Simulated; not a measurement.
# Bi2Au2P2Se6, PBE: a self-consistent calculation at fixed positions

Program: an electronic-structure code (development build), plane waves with its own PAW datasets. The cell is disordered. It was generated, and needn't be a real material.

## Input

Lengths are in Å, energies in eV and positions fractional. Keys for the starting density, mixing and convergence are left out.

```yaml
crystal:
  lattice:
    - [6.547265, 0.0101, 0.384037]
    - [0.261679, 7.521251, 0.012852]
    - [-0.234501, -0.574692, 6.583463]
  atoms:
    - { symbol: Bi, position: [0.769732, 0.150816, 0.597834] }
    - { symbol: Bi, position: [0.576249, 0.563832, 0.569578] }
    - { symbol: Au, position: [0.390805, 0.562894, 0.025299] }
    - { symbol: Au, position: [0.339501, 0.973365, 0.908297] }
    - { symbol: P, position: [0.015276, 0.784518, 0.659939] }
    - { symbol: P, position: [0.053027, 0.399364, 0.279926] }
    - { symbol: Se, position: [0.840206, 0.097504, 0.054549] }
    - { symbol: Se, position: [0.147891, 0.984304, 0.338433] }
    - { symbol: Se, position: [0.951239, 0.708281, 0.0714] }
    - { symbol: Se, position: [0.581213, 0.868017, 0.281584] }
    - { symbol: Se, position: [0.228478, 0.28962, 0.66036] }
    - { symbol: Se, position: [0.458917, 0.242875, 0.264164] }
kpoints:
  mp_grid: { grid: [3, 3, 3], shift: [0.0, 0.5, 0.5] }
magnetization:
  spin_polarized: false
scf:
  occupations: { method: fermi_dirac }
  lower_state_search: "off"
hamiltonian:
  pseudopotentials: { kind: paw }
  xc: pbe
basis:
  ecutwfc: 420
```

## Result

- Free energy: -85410.4493 eV per cell, -7117.5374 eV per atom (its zero depends on the PAW datasets)
- Energy extrapolated to zero smearing: -85410.2996 eV per cell
- Valence electrons: 174
- k-points at the start of the run: 14
- Spin: not polarised

Electrons near each atom are the smooth valence density's integral over a sphere (radii in Å: Bi 1.40, Au 1.40, P 1.39, Se 1.40). The spheres may overlap, only waves up to 11 Å⁻¹ are summed, and the values aren't ionic charges.

| Atom | Electrons |
|---|---|
| Bi 1 | 12.60 |
| Bi 2 | 12.60 |
| Au 3 | 17.57 |
| Au 4 | 17.57 |
| P 5 | 3.87 |
| P 6 | 3.84 |
| Se 7 | 14.68 |
| Se 8 | 14.69 |
| Se 9 | 14.65 |
| Se 10 | 14.72 |
| Se 11 | 14.69 |
| Se 12 | 14.73 |

Long-wave Fourier components of the smooth valence density, as its integral over the cell times exp(-iG·r), in electrons:

| h k l | d, Å | Re | Im |
|---|---|---|---|
| 0 1 0 | 7.492 | 24.2 | -5.29 |
| 0 0 1 | 6.586 | 13.5 | -21.1 |
| 1 0 0 | 6.552 | -18.6 | -14.4 |
| 0 1 -1 | 5.176 | -6.97 | 33.3 |
| 1 1 0 | 5.029 | 8.10 | 5.72 |
| 1 -1 0 | 4.841 | 17.7 | 1.80 |
| 0 1 1 | 4.745 | 12.7 | 7.34 |
| 1 0 1 | 4.706 | 10.4 | -2.91 |
| 1 0 -1 | 4.586 | -3.70 | -12.5 |
| 1 1 -1 | 4.074 | -4.88 | 10.2 |
| 1 -1 1 | 4.049 | -19.7 | 2.13 |
| 1 1 1 | 3.924 | 16.3 | 15.0 |
| 1 -1 -1 | 3.767 | -7.22 | 2.05 |
| 0 2 0 | 3.746 | 6.34 | -16.0 |

This state isn't known to be the ground state.
